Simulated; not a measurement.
# Eu2Pt4, a composed functional: a self-consistent calculation at fixed positions

Program: an electronic-structure code (development build), plane waves with its own PAW datasets. The cell is a known structure type with other elements put in, at an estimated volume. It was generated, and needn't be a real material.

## Input

Lengths are in Å, energies in eV and positions fractional. Keys for the starting density, mixing and convergence are left out.

```yaml
crystal:
  lattice:
    - [0.0, 3.886244, 3.886244]
    - [3.886244, 0.0, 3.886244]
    - [3.886244, 3.886244, 0.0]
  atoms:
    - { symbol: Eu, position: [0.0, 0.0, 0.0] }
    - { symbol: Eu, position: [0.25, 0.25, 0.25] }
    - { symbol: Pt, position: [0.625, 0.625, 0.625] }
    - { symbol: Pt, position: [0.125, 0.625, 0.625] }
    - { symbol: Pt, position: [0.625, 0.625, 0.125] }
    - { symbol: Pt, position: [0.625, 0.125, 0.625] }
kpoints:
  mp_grid: { grid: [2, 2, 2], shift: [0, 0, 0] }
magnetization:
  spin_polarized: false
scf:
  occupations: { method: gaussian, width: 0.0475 }
hamiltonian:
  pseudopotentials: { kind: paw }
  xc:
    exchange: pbe
    correlation: pbe
    exx: { coeff: 0.351, omega: 0.154 }
basis:
  ecutwfc: 420
```

## Result

The hybrid ran on the mesh above. Its free energy and density were then corrected to a 4×4×4 mesh, by adding the change that a PBE run showed between the two meshes.

- Free energy: -67633.7834 eV per cell, -11272.2972 eV per atom (its zero depends on the PAW datasets)
- Valence electrons: 106
- Spin: not polarised

Electrons near each atom are the smooth valence density's integral over a sphere (radii in Å: Eu 1.40, Pt 1.40). The spheres may overlap, only waves up to 11 Å⁻¹ are summed, and the values aren't ionic charges.

| Atom | Electrons |
|---|---|
| Eu 1 | 14.55 |
| Eu 2 | 14.55 |
| Pt 3 | 17.11 |
| Pt 4 | 17.12 |
| Pt 5 | 17.08 |
| Pt 6 | 17.08 |

Long-wave Fourier components of the smooth valence density, as its integral over the cell times exp(-iG·r), in electrons:

| h k l | d, Å | Re | Im |
|---|---|---|---|
| 0 1 0 | 4.487 | -7.66 | 7.66 |
| 1 0 0 | 4.487 | -7.61 | 7.61 |
| 0 0 1 | 4.487 | -7.66 | 7.66 |
| 1 1 1 | 4.487 | -7.62 | -7.62 |
| 1 1 0 | 3.886 | 0.00 | -0.04 |
| 1 0 1 | 3.886 | 0.00 | -0.04 |
| 1 2 1 | 2.748 | 17.2 | 0.00 |
| 1 -1 0 | 2.748 | 17.1 | 0.00 |
| 2 1 1 | 2.748 | 17.1 | 0.00 |
| 0 1 -1 | 2.748 | 17.3 | 0.00 |
| 1 0 -1 | 2.748 | 17.1 | 0.00 |
| 1 1 2 | 2.748 | 17.2 | 0.00 |
| 0 2 1 | 2.344 | 18.9 | 18.9 |
| 1 1 -1 | 2.344 | 18.9 | -18.9 |

This state isn't known to be the ground state.
